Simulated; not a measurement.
# Pr2Se6Yb2, r2SCAN: a self-consistent calculation at fixed positions

Program: an electronic-structure code (development build), plane waves with its own PAW datasets. The cell is strained, with displaced atoms. It was generated, and needn't be a real material.

## Input

Lengths are in Å, energies in eV and positions fractional. Keys for the starting density, mixing and convergence are left out.

```yaml
crystal:
  lattice:
    - [3.878826, -0.017979, 0.015312]
    - [1.968637, -6.496587, -0.139796]
    - [-0.037631, -0.222946, -9.882919]
  atoms:
    - { symbol: Pr, position: [0.744185, 0.515373, 0.753742] }
    - { symbol: Pr, position: [0.267928, 0.479624, 0.254947] }
    - { symbol: Se, position: [0.365247, 0.294442, 0.93295] }
    - { symbol: Se, position: [0.637318, 0.719381, 0.442611] }
    - { symbol: Se, position: [0.627728, 0.705897, 0.059168] }
    - { symbol: Se, position: [0.330917, 0.303417, 0.561979] }
    - { symbol: Yb, position: [0.009359, 0.986947, 0.000174] }
    - { symbol: Yb, position: [0.006029, 0.011498, 0.498309] }
    - { symbol: Se, position: [0.103462, 0.820946, 0.764968] }
    - { symbol: Se, position: [0.921761, 0.183034, 0.243301] }
kpoints:
  mp_grid: { grid: [5, 3, 2], shift: [0.5, 0.0, 0.5] }
magnetization:
  spin_polarized: false
scf:
  occupations: { method: fermi_dirac }
  lower_state_search: standard
hamiltonian:
  pseudopotentials: { kind: paw }
  xc: r2scan
basis:
  ecutwfc: 500
```

## Result

- Free energy: -74395.0922 eV per cell, -7439.5092 eV per atom (its zero depends on the PAW datasets)
- Energy extrapolated to zero smearing: -74394.6650 eV per cell
- Valence electrons: 170
- k-points at the start of the run: 15
- Spin: not polarised

Electrons near each atom are the smooth valence density's integral over a sphere (radii in Å: Pr 1.40, Se 1.40, Yb 1.40). The spheres may overlap, only waves up to 11 Å⁻¹ are summed, and the values aren't ionic charges.

| Atom | Electrons |
|---|---|
| Pr 1 | 10.35 |
| Pr 2 | 10.36 |
| Se 3 | 15.16 |
| Se 4 | 15.13 |
| Se 5 | 15.20 |
| Se 6 | 15.15 |
| Yb 7 | 22.14 |
| Yb 8 | 22.06 |
| Se 9 | 15.29 |
| Se 10 | 15.31 |

Long-wave Fourier components of the smooth valence density, as its integral over the cell times exp(-iG·r), in electrons:

| h k l | d, Å | Re | Im |
|---|---|---|---|
| 0 0 1 | 9.875 | 1.75 | 0.81 |
| 0 1 0 | 6.482 | 19.1 | 0.30 |
| 0 1 1 | 5.535 | -6.80 | 2.58 |
| 0 1 -1 | 5.310 | 7.78 | 4.51 |
| 0 0 2 | 4.938 | 34.7 | 3.20 |
| 0 1 2 | 4.017 | 30.2 | 3.65 |
| 0 1 -2 | 3.845 | 34.0 | 1.19 |
| 1 1 0 | 3.725 | 27.9 | -4.23 |
| 1 0 0 | 3.706 | 25.2 | -5.17 |
| 1 0 -1 | 3.494 | -14.6 | 1.00 |
| 1 1 1 | 3.492 | -9.77 | 2.08 |
| 1 1 -1 | 3.480 | 18.5 | 2.48 |
| 1 0 1 | 3.447 | 12.6 | 0.12 |
| 0 0 3 | 3.292 | -5.95 | 0.81 |

This state isn't known to be the ground state.
